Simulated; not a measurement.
# PdNd, RPBE: a self-consistent calculation at fixed positions

Program: an electronic-structure code (development build), plane waves with its own PAW datasets. The cell is a known structure type with other elements put in, at an estimated volume. It was generated, and needn't be a real material.

## Input

Lengths are in Å, energies in eV and positions fractional. Keys for the starting density, mixing and convergence are left out.

```yaml
crystal:
  lattice:
    - [3.566722, 0.0, 0.0]
    - [0.0, 3.566722, 0.0]
    - [0.0, 0.0, 3.566722]
  atoms:
    - { symbol: Pd, position: [0.0, 0.0, 0.0] }
    - { symbol: Nd, position: [0.5, 0.5, 0.5] }
kpoints:
  mp_grid: { grid: [5, 5, 5], shift: [0.5, 0.5, 0.5] }
magnetization:
  spin_polarized: false
scf:
  occupations: { method: fermi_dirac }
  lower_state_search: "off"
hamiltonian:
  pseudopotentials: { kind: paw }
  xc: rpbe
basis:
  ecutwfc: 420
```

## Result

- Free energy: -14321.5507 eV per cell, -7160.7753 eV per atom (its zero depends on the PAW datasets)
- Energy extrapolated to zero smearing: -14321.2505 eV per cell
- Valence electrons: 32
- k-points at the start of the run: 10
- Spin: not polarised

Electrons near each atom are the smooth valence density's integral over a sphere (radii in Å: Pd 1.40, Nd 1.40). The spheres may overlap, only waves up to 11 Å⁻¹ are summed, and the values aren't ionic charges.

| Atom | Electrons |
|---|---|
| Pd 1 | 17.27 |
| Nd 2 | 11.57 |

Long-wave Fourier components of the smooth valence density, as the integral over the cell of the density times exp(-iG·r), in electrons:

| h k l | d, Å | Re | Im |
|---|---|---|---|
| 0 0 1 | 3.567 | 5.25 | 0.00 |
| 0 1 0 | 3.567 | 5.25 | 0.00 |
| 1 0 0 | 3.567 | 5.25 | 0.00 |
| 0 1 1 | 2.522 | 15.0 | 0.00 |
| 0 1 -1 | 2.522 | 15.0 | 0.00 |
| 1 0 1 | 2.522 | 15.0 | 0.00 |
| 1 0 -1 | 2.522 | 15.0 | 0.00 |
| 1 1 0 | 2.522 | 15.0 | 0.00 |
| 1 -1 0 | 2.522 | 15.0 | 0.00 |
| 1 1 1 | 2.059 | 4.17 | 0.00 |
| 1 1 -1 | 2.059 | 4.17 | 0.00 |
| 1 -1 1 | 2.059 | 4.17 | 0.00 |
| 1 -1 -1 | 2.059 | 4.17 | 0.00 |
| 0 0 2 | 1.783 | 8.32 | 0.00 |

This state isn't known to be the ground state. Spin polarisation was switched off, and a magnetic state may lie much lower.
